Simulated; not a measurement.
# Er2Hg6, PBE: a self-consistent calculation at fixed positions

Program: an electronic-structure code (development build), plane waves with its own PAW datasets. The cell is a known structure type with other elements put in, then strained and with its atoms displaced. It was generated, and needn't be a real material.

## Input

Lengths are in Å, energies in eV and positions fractional. Keys for the starting density, mixing and convergence are left out.

```yaml
crystal:
  lattice:
    - [3.652073, 6.123847, -0.041858]
    - [-3.587604, 6.086626, 0.023633]
    - [-0.037167, -0.005972, 3.910601]
  atoms:
    - { symbol: Er, position: [0.330399, 0.367669, 0.200386], spin: 3.0 }
    - { symbol: Er, position: [0.683604, 0.658904, 0.789947], spin: 3.0 }
    - { symbol: Hg, position: [0.390897, 0.930866, 0.295371] }
    - { symbol: Hg, position: [0.105753, 0.289926, 0.773607] }
    - { symbol: Hg, position: [0.688627, 0.389628, 0.272203] }
    - { symbol: Hg, position: [0.590679, 0.124153, 0.726301] }
    - { symbol: Hg, position: [0.910107, 0.730458, 0.258602] }
    - { symbol: Hg, position: [0.292361, 0.63148, 0.762922] }
kpoints:
  mp_grid: { grid: [3, 3, 5], shift: [0.5, 0.0, 0.5] }
magnetization:
  spin_polarized: true
scf:
  occupations: { method: fermi_dirac, width: 0.0179 }
hamiltonian:
  pseudopotentials: { kind: paw }
  xc: pbe
basis:
  ecutwfc: 420
```

## Result

- Free energy: -107051.3214 eV per cell, -13381.4152 eV per atom (its zero depends on the PAW datasets)
- Energy extrapolated to zero smearing: -107051.3135 eV per cell
- Valence electrons: 164
- k-points at the start of the run: 23
- Spin: collinear
- Total spin moment of the cell: about 5.1 μB

Electrons near each atom are the smooth valence density's integral over a sphere (radii in Å: Er 1.40, Hg 1.40). The spheres may overlap, only waves up to 11 Å⁻¹ are summed, and the values aren't ionic charges. The spin moments are the program's own, from other spheres that don't overlap.

| Atom | Electrons | Spin moment, μB |
|---|---|---|
| Er 1 | 20.65 | 2.48 |
| Er 2 | 20.35 | 2.51 |
| Hg 3 | 18.75 | 0.01 |
| Hg 4 | 18.78 | 0.00 |
| Hg 5 | 18.84 | 0.00 |
| Hg 6 | 18.83 | 0.01 |
| Hg 7 | 18.75 | 0.00 |
| Hg 8 | 18.86 | 0.00 |

Long-wave Fourier components of the smooth valence density, as the integral over the cell of the density times exp(-iG·r), in electrons:

| h k l | d, Å | Re | Im |
|---|---|---|---|
| 1 0 0 | 6.255 | -28.4 | -3.03 |
| 0 1 0 | 6.198 | -27.3 | -0.91 |
| 1 1 0 | 6.105 | -22.5 | 6.19 |
| 0 0 1 | 3.910 | 3.55 | 0.62 |
| 1 -1 0 | 3.619 | 3.90 | -6.61 |
| 2 1 0 | 3.563 | 0.41 | -0.23 |
| 1 2 0 | 3.532 | -4.33 | -4.01 |
| 1 0 -1 | 3.342 | 3.25 | -4.25 |
| 0 1 1 | 3.329 | -10.5 | -2.11 |
| 1 1 -1 | 3.297 | -11.0 | 4.99 |
| 1 0 1 | 3.290 | 1.08 | -3.26 |
| 1 1 1 | 3.288 | 4.36 | -0.25 |
| 0 1 -1 | 3.286 | -9.11 | -0.17 |
| 2 0 0 | 3.127 | -21.6 | -0.75 |

This state isn't known to be the ground state. An open f shell has many self-consistent states, and a run often ends in a higher one.
